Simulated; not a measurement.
# Pd2Si2Tb, PBE: a self-consistent calculation at fixed positions

Program: an electronic-structure code (development build), plane waves with its own PAW datasets. The cell is a known structure type with other elements put in, then strained and with its atoms displaced. It was generated, and needn't be a real material.

## Input

Lengths are in Å, energies in eV and positions fractional. Keys for the starting density, mixing and convergence are left out.

```yaml
crystal:
  lattice:
    - [0.031915, 4.137377, -0.003267]
    - [4.34692, 0.031915, 0.118132]
    - [2.05276, 2.088425, -4.936288]
  atoms:
    - { symbol: Pd, position: [0.745483, 0.236868, 0.514623] }
    - { symbol: Pd, position: [0.250634, 0.742687, 0.523435] }
    - { symbol: Si, position: [0.410436, 0.380153, 0.25167] }
    - { symbol: Si, position: [0.629106, 0.551976, 0.750519] }
    - { symbol: Tb, position: [0.972154, 0.988511, 0.007583] }
kpoints:
  mp_grid: { grid: [5, 5, 4], shift: [0.5, 0.0, 0.0] }
magnetization:
  spin_polarized: true
scf:
  occupations: { method: fermi_dirac }
hamiltonian:
  pseudopotentials: { kind: paw }
  xc: pbe
basis:
  ecutwfc: 420
```

## Result

- Free energy: -25164.9658 eV per cell, -5032.9932 eV per atom (its zero depends on the PAW datasets)
- Energy extrapolated to zero smearing: -25164.8401 eV per cell
- Valence electrons: 63
- k-points at the start of the run: 51
- Spin: collinear
- Total spin moment of the cell: about 5.9 μB

Electrons near each atom are the smooth valence density's integral over a sphere (radii in Å: Pd 1.40, Si 1.40, Tb 1.40). The spheres may overlap, only waves up to 11 Å⁻¹ are summed, and the values aren't ionic charges. The spin moments are the program's own, from other spheres that don't overlap.

| Atom | Electrons | Spin moment, μB |
|---|---|---|
| Pd 1 | 17.63 | 0.01 |
| Pd 2 | 17.52 | 0.01 |
| Si 3 | 3.53 | 0.00 |
| Si 4 | 3.85 | 0.00 |
| Tb 5 | 16.68 | 5.84 |

Long-wave Fourier components of the smooth valence density, as its integral over the cell times exp(-iG·r), in electrons:

| h k l | d, Å | Re | Im |
|---|---|---|---|
| 0 0 1 | 4.988 | -14.9 | 2.91 |
| 0 1 0 | 4.063 | 11.0 | 0.29 |
| 0 1 1 | 3.904 | 10.5 | 0.00 |
| 1 0 1 | 3.824 | 12.3 | 1.92 |
| 1 0 0 | 3.819 | 10.0 | 2.72 |
| 1 1 1 | 3.018 | -10.0 | 3.50 |
| 1 -1 0 | 2.973 | -9.87 | 1.65 |
| 0 1 -1 | 2.712 | 11.5 | 1.47 |
| 1 1 0 | 2.625 | 31.0 | 4.11 |
| 1 -1 1 | 2.598 | 30.5 | -2.97 |
| 1 0 2 | 2.595 | 9.66 | 1.02 |
| 1 0 -1 | 2.589 | 10.4 | 2.11 |
| 0 1 2 | 2.573 | 12.5 | -0.27 |
| 1 1 2 | 2.542 | 29.1 | -1.77 |

This state isn't known to be the ground state. An open f shell has many self-consistent states, and a run often ends in a higher one.
